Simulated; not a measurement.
# GdBi2O4I, a composed functional: a self-consistent calculation at fixed positions

Program: an electronic-structure code (development build), plane waves with its own PAW datasets. The cell is strained, with displaced atoms. It was generated, and needn't be a real material.

## Input

Lengths are in Å, energies in eV and positions fractional. Keys for the starting density, mixing and convergence are left out.

```yaml
crystal:
  lattice:
    - [3.967581, 0.028001, -0.015849]
    - [0.028001, 3.961337, -0.035724]
    - [-0.038669, -0.08716, 9.662657]
  atoms:
    - { symbol: Gd, position: [0.013673, 0.972089, 0.999075] }
    - { symbol: Bi, position: [0.477038, 0.494153, 0.73524] }
    - { symbol: Bi, position: [0.530482, 0.502962, 0.251737] }
    - { symbol: O, position: [0.505337, 0.035739, 0.847534] }
    - { symbol: O, position: [0.999699, 0.491581, 0.860863] }
    - { symbol: O, position: [0.509723, 0.993878, 0.137016] }
    - { symbol: O, position: [0.008621, 0.492717, 0.1391] }
    - { symbol: I, position: [0.988655, 0.989911, 0.507051] }
kpoints:
  mp_grid: { grid: [5, 5, 2], shift: [0.0, 0.5, 0.0] }
magnetization:
  spin_polarized: false
scf:
  occupations: { method: fermi_dirac }
  lower_state_search: "off"
hamiltonian:
  pseudopotentials: { kind: paw }
  xc: { exchange: rpw86, correlation: vwn5 }
basis:
  ecutwfc: 420
```

## Result

- Free energy: -44582.5508 eV per cell, -5572.8189 eV per atom (its zero depends on the PAW datasets)
- Energy extrapolated to zero smearing: -44582.3954 eV per cell
- Valence electrons: 89
- k-points at the start of the run: 26
- Spin: not polarised

Electrons near each atom are the smooth valence density's integral over a sphere (radii in Å: Gd 1.40, Bi 1.40, O 0.95, I 1.40). The spheres may overlap, only waves up to 11 Å⁻¹ are summed, and the values aren't ionic charges.

| Atom | Electrons |
|---|---|
| Gd 1 | 15.83 |
| Bi 2 | 12.69 |
| Bi 3 | 12.68 |
| O 4 | 5.72 |
| O 5 | 5.70 |
| O 6 | 5.72 |
| O 7 | 5.73 |
| I 8 | 15.19 |

Long-wave Fourier components of the smooth valence density, as its integral over the cell times exp(-iG·r), in electrons:

| h k l | d, Å | Re | Im |
|---|---|---|---|
| 0 0 1 | 9.661 | 14.1 | 1.13 |
| 0 0 2 | 4.831 | 0.95 | -3.09 |
| 1 0 0 | 3.967 | 5.64 | 0.47 |
| 0 1 0 | 3.961 | 5.10 | 1.37 |
| 0 1 -1 | 3.688 | -0.61 | -0.30 |
| 1 0 -1 | 3.680 | -1.21 | -1.91 |
| 1 0 1 | 3.660 | 4.67 | -1.41 |
| 0 1 1 | 3.642 | 2.48 | 1.38 |
| 0 0 3 | 3.220 | -13.8 | 0.69 |
| 0 1 -2 | 3.090 | 35.2 | 2.86 |
| 1 0 -2 | 3.078 | 37.7 | -1.36 |
| 1 0 2 | 3.054 | 36.9 | 0.10 |
| 0 1 2 | 3.036 | 37.0 | 3.19 |
| 1 1 0 | 2.823 | 16.4 | 2.98 |

A later search on this cell and these settings reached a state 12 meV per atom lower, so the state above isn't the ground state.
